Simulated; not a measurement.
# O4Al2Rb2, a composed functional: a self-consistent calculation at fixed positions

Program: an electronic-structure code (development build), plane waves with its own PAW datasets. The cell matches entry 1541490 of the Crystallography Open Database, at 1.026 times its volume per atom.

## Input

Lengths are in Å, energies in eV and positions fractional. Keys for the starting density, mixing and convergence are left out.

```yaml
crystal:
  lattice:
    - [0.0, 3.98859615, 3.98859615]
    - [3.98859615, 0.0, 3.98859615]
    - [3.98859615, 3.98859615, 0.0]
  atoms:
    - { symbol: O, position: [0.125, 0.125, 0.125] }
    - { symbol: O, position: [0.625, 0.125, 0.125] }
    - { symbol: O, position: [0.125, 0.125, 0.625] }
    - { symbol: O, position: [0.125, 0.625, 0.125] }
    - { symbol: Al, position: [0.0, 0.0, 0.0] }
    - { symbol: Al, position: [0.25, 0.25, 0.25] }
    - { symbol: Rb, position: [0.5, 0.5, 0.5] }
    - { symbol: Rb, position: [0.75, 0.75, 0.75] }
kpoints:
  mp_grid: { grid: [4, 4, 4], shift: [0.0, 0.0, 0.0] }
magnetization:
  spin_polarized: false
scf:
  occupations: { method: fermi_dirac }
  lower_state_search: "off"
hamiltonian:
  pseudopotentials: { kind: paw }
  xc: { exchange: { slater: 0.81, b88: 0.19 }, correlation: pbe }
basis:
  ecutwfc: 420
```

## Result

- Free energy: -9545.0316 eV per cell, -1193.1290 eV per atom (its zero depends on the PAW datasets)
- Energy extrapolated to zero smearing: -9545.0316 eV per cell
- Valence electrons: 48
- k-points at the start of the run: 8
- Spin: not polarised

Electrons near each atom are the smooth valence density's integral over a sphere (radii in Å: O 0.95, Al 1.40, Rb 1.40). The spheres may overlap, only waves up to 11 Å⁻¹ are summed, and the values aren't ionic charges.

| Atom | Electrons |
|---|---|
| O 1 | 5.78 |
| O 2 | 5.78 |
| O 3 | 5.78 |
| O 4 | 5.78 |
| Al 5 | 4.92 |
| Al 6 | 4.92 |
| Rb 7 | 7.44 |
| Rb 8 | 7.44 |

Long-wave Fourier components of the smooth valence density, as its integral over the cell times exp(-iG·r), in electrons:

| h k l | d, Å | Re | Im |
|---|---|---|---|
| 0 1 0 | 4.606 | 2.99 | -2.99 |
| 1 0 0 | 4.606 | 2.99 | -2.99 |
| 0 0 1 | 4.606 | 2.99 | -2.99 |
| 1 1 1 | 4.606 | 2.99 | 2.99 |
| 0 1 -1 | 2.820 | 8.21 | 0.00 |
| 1 0 -1 | 2.820 | 8.21 | 0.00 |
| 1 2 1 | 2.820 | 8.21 | 0.00 |
| 1 -1 0 | 2.820 | 8.21 | 0.00 |
| 2 1 1 | 2.820 | 8.21 | 0.00 |
| 1 1 2 | 2.820 | 8.21 | 0.00 |
| 0 2 1 | 2.405 | -8.17 | -8.17 |
| 1 2 0 | 2.405 | -8.17 | -8.17 |
| 1 -1 1 | 2.405 | -8.17 | 8.17 |
| 1 -1 -1 | 2.405 | -8.17 | -8.17 |

This state isn't known to be the ground state.
